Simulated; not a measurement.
# NaCrS2, r2SCANh: a self-consistent calculation at fixed positions

Program: an electronic-structure code (development build), plane waves with its own PAW datasets. The cell matches entry 9012108 of the Crystallography Open Database, at 1.030 times its volume per atom.

## Input

Lengths are in Å, energies in eV and positions fractional. Keys for the starting density, mixing and convergence are left out.

```yaml
crystal:
  lattice:
    - [1.79557281, 1.03667682, 6.51861447]
    - [-1.79557281, 1.03667682, 6.51861447]
    - [0.0, -2.07335364, 6.51861447]
  atoms:
    - { symbol: Na, position: [0.5, 0.5, 0.5] }
    - { symbol: Cr, position: [0.0, 0.0, 0.0], spin: 3.0 }
    - { symbol: S, position: [0.2667, 0.2667, 0.2667] }
    - { symbol: S, position: [0.7333, 0.7333, 0.7333] }
kpoints:
  mp_grid: { grid: [4, 4, 4], shift: [0, 0, 0] }
magnetization:
  spin_polarized: true
scf:
  occupations: { method: fermi_dirac }
hamiltonian:
  pseudopotentials: { kind: paw }
  xc: r2scanh
basis:
  ecutwfc: 500
```

## Result

The hybrid ran on the mesh above. Its free energy and density were then corrected to a 6×6×6 mesh, by adding the change that an r2SCAN run showed between the two meshes.

- Free energy: -6687.1895 eV per cell, -1671.7974 eV per atom (its zero depends on the PAW datasets)
- Valence electrons: 35
- k-points at the start of the run: 13
- Spin: collinear
- Total spin moment of the cell: about 3.0 μB

Electrons near each atom are the smooth valence density's integral over a sphere (radii in Å: Na 1.40, Cr 1.40, S 1.32). The spheres may overlap, only waves up to 11 Å⁻¹ are summed, and the values aren't ionic charges. The spin moments are the program's own, from other spheres that don't overlap.

| Atom | Electrons | Spin moment, μB |
|---|---|---|
| Na 1 | 8.29 | 0.00 |
| Cr 2 | 13.22 | 2.88 |
| S 3 | 5.46 | -0.08 |
| S 4 | 5.46 | -0.08 |

Long-wave Fourier components of the smooth valence density, as its integral over the cell times exp(-iG·r), in electrons:

| h k l | d, Å | Re | Im |
|---|---|---|---|
| 1 1 1 | 6.519 | 7.55 | 0.00 |
| 2 2 2 | 3.259 | 11.7 | 0.00 |
| 0 1 0 | 3.071 | 2.15 | 0.00 |
| 1 0 0 | 3.071 | 2.15 | 0.00 |
| 0 0 1 | 3.071 | 2.15 | 0.00 |
| 0 1 1 | 2.964 | 10.7 | 0.00 |
| 1 0 1 | 2.964 | 10.7 | 0.00 |
| 1 1 0 | 2.964 | 10.7 | 0.00 |
| 1 2 1 | 2.624 | 18.5 | 0.00 |
| 2 1 1 | 2.624 | 18.5 | 0.00 |
| 1 1 2 | 2.624 | 18.5 | 0.00 |
| 1 2 2 | 2.434 | 0.26 | 0.00 |
| 2 1 2 | 2.434 | 0.26 | 0.00 |
| 2 2 1 | 2.434 | 0.26 | 0.00 |

This state isn't known to be the ground state. A hybrid can settle in a wrong state on a partly filled d or f shell, so these values are doubtful.
